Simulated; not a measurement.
# TiS2Nb, a composed functional: a self-consistent calculation at fixed positions

Program: an electronic-structure code (development build), plane waves with its own PAW datasets. The cell is a known structure type with other elements put in, then strained and with its atoms displaced. It was generated, and needn't be a real material.

## Input

Lengths are in Å, energies in eV and positions fractional. Keys for the starting density, mixing and convergence are left out.

```yaml
crystal:
  lattice:
    - [1.802688, 3.081492, -0.071374]
    - [-1.582937, 2.954618, -0.104896]
    - [0.059967, -0.182059, 6.520706]
  atoms:
    - { symbol: Ti, position: [0.086191, 0.93228, 0.974067], spin: 1.0 }
    - { symbol: S, position: [0.351333, 0.2657, 0.243129] }
    - { symbol: S, position: [0.70928, 0.661005, 0.715508] }
    - { symbol: Nb, position: [0.04936, 0.95151, 0.478195], spin: 1.0 }
kpoints:
  mp_grid: { grid: [6, 6, 3], shift: [0, 0, 0] }
magnetization:
  spin_polarized: true
scf:
  occupations: { method: fermi_dirac, width: 0.0252 }
hamiltonian:
  pseudopotentials: { kind: paw }
  xc:
    exchange: hjs_pbesol
    correlation: pbesol
    exx: { coeff: 0.273, omega: 0.298 }
basis:
  ecutwfc: 420
```

## Result

- Free energy: -8782.6724 eV per cell, -2195.6681 eV per atom (its zero depends on the PAW datasets)
- Energy extrapolated to zero smearing: -8782.6717 eV per cell
- Valence electrons: 37
- k-points at the start of the run: 56
- Spin: collinear
- Total spin moment of the cell: about 0.4 μB

Electrons near each atom are the smooth valence density's integral over a sphere (radii in Å: Ti 1.40, S 1.32, Nb 1.40). The spheres may overlap, only waves up to 11 Å⁻¹ are summed, and the values aren't ionic charges. The spin moments are the program's own, from other spheres that don't overlap.

| Atom | Electrons | Spin moment, μB |
|---|---|---|
| Ti 1 | 10.79 | 0.47 |
| S 2 | 5.63 | 0.00 |
| S 3 | 5.62 | 0.00 |
| Nb 4 | 11.47 | -0.10 |

Long-wave Fourier components of the smooth valence density, as its integral over the cell times exp(-iG·r), in electrons:

| h k l | d, Å | Re | Im |
|---|---|---|---|
| 0 0 1 | 6.511 | -1.45 | 0.08 |
| 0 0 2 | 3.256 | 8.71 | 2.96 |
| 1 0 0 | 3.044 | 10.5 | -5.45 |
| 1 1 0 | 3.008 | 10.2 | -1.04 |
| 0 1 0 | 2.856 | 10.9 | 4.42 |
| 1 1 -1 | 2.793 | -2.46 | -0.77 |
| 1 0 -1 | 2.768 | 3.60 | -3.05 |
| 1 0 1 | 2.748 | -3.55 | -1.23 |
| 1 1 1 | 2.672 | 3.79 | 0.07 |
| 0 1 -1 | 2.661 | 4.50 | 1.10 |
| 0 1 1 | 2.572 | -2.91 | -0.02 |
| 1 1 -2 | 2.276 | 11.7 | -4.18 |
| 1 0 -2 | 2.234 | 7.93 | -6.98 |
| 1 0 2 | 2.213 | 11.1 | -1.24 |

This state isn't known to be the ground state.
